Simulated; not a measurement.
# CuEuGa3, PBE: a self-consistent calculation at fixed positions

Program: an electronic-structure code (development build), plane waves with its own PAW datasets. The cell is a crystal's, with a point defect. It was generated, and needn't be a real material.

## Input

Lengths are in Å, energies in eV and positions fractional. Keys for the starting density, mixing and convergence are left out.

```yaml
crystal:
  lattice:
    - [-0.004856, 4.267953, -0.007739]
    - [4.282366, -0.004856, -0.001082]
    - [2.140113, 2.141261, -5.364214]
  atoms:
    - { symbol: Cu, position: [0.098363, 0.116794, 0.705312] }
    - { symbol: Eu, position: [0.513761, 0.511787, 0.955088] }
    - { symbol: Ga, position: [0.863765, 0.417493, 0.207148] }
    - { symbol: Ga, position: [0.381565, 0.904378, 0.253469] }
    - { symbol: Ga, position: [0.741086, 0.720056, 0.479901] }
kpoints:
  mp_grid: { grid: [5, 5, 4], shift: [0.5, 0.5, 0.0] }
magnetization:
  spin_polarized: false
scf:
  occupations: { method: fermi_dirac }
  lower_state_search: "off"
hamiltonian:
  pseudopotentials: { kind: paw }
  xc: pbe
basis:
  ecutwfc: 420
```

## Result

- Free energy: -26731.2303 eV per cell, -5346.2461 eV per atom (its zero depends on the PAW datasets)
- Energy extrapolated to zero smearing: -26730.8203 eV per cell
- Valence electrons: 75
- k-points at the start of the run: 51
- Spin: not polarised

Electrons near each atom are the smooth valence density's integral over a sphere (radii in Å: Cu 1.40, Eu 1.40, Ga 1.40). The spheres may overlap, only waves up to 11 Å⁻¹ are summed, and the values aren't ionic charges.

| Atom | Electrons |
|---|---|
| Cu 1 | 18.11 |
| Eu 2 | 15.17 |
| Ga 3 | 12.29 |
| Ga 4 | 12.24 |
| Ga 5 | 12.26 |

Long-wave Fourier components of the smooth valence density, as its integral over the cell times exp(-iG·r), in electrons:

| h k l | d, Å | Re | Im |
|---|---|---|---|
| 0 0 1 | 5.360 | 0.03 | -3.26 |
| 0 1 1 | 3.978 | -3.07 | 0.87 |
| 0 1 0 | 3.976 | -2.26 | 0.92 |
| 1 0 1 | 3.970 | -1.95 | 6.13 |
| 1 0 0 | 3.960 | -0.07 | 2.80 |
| 1 -1 0 | 3.026 | 15.6 | -3.99 |
| 1 1 1 | 3.019 | 13.0 | 13.1 |
| 1 0 2 | 2.745 | -19.2 | 2.12 |
| 0 1 2 | 2.744 | -28.2 | 9.01 |
| 0 1 -1 | 2.743 | -22.4 | -14.3 |
| 1 0 -1 | 2.735 | -18.4 | -13.2 |
| 0 0 2 | 2.680 | -11.9 | -4.83 |
| 1 -1 1 | 2.638 | -11.4 | 30.1 |
| 1 1 2 | 2.634 | -9.83 | 25.0 |

This state isn't known to be the ground state.
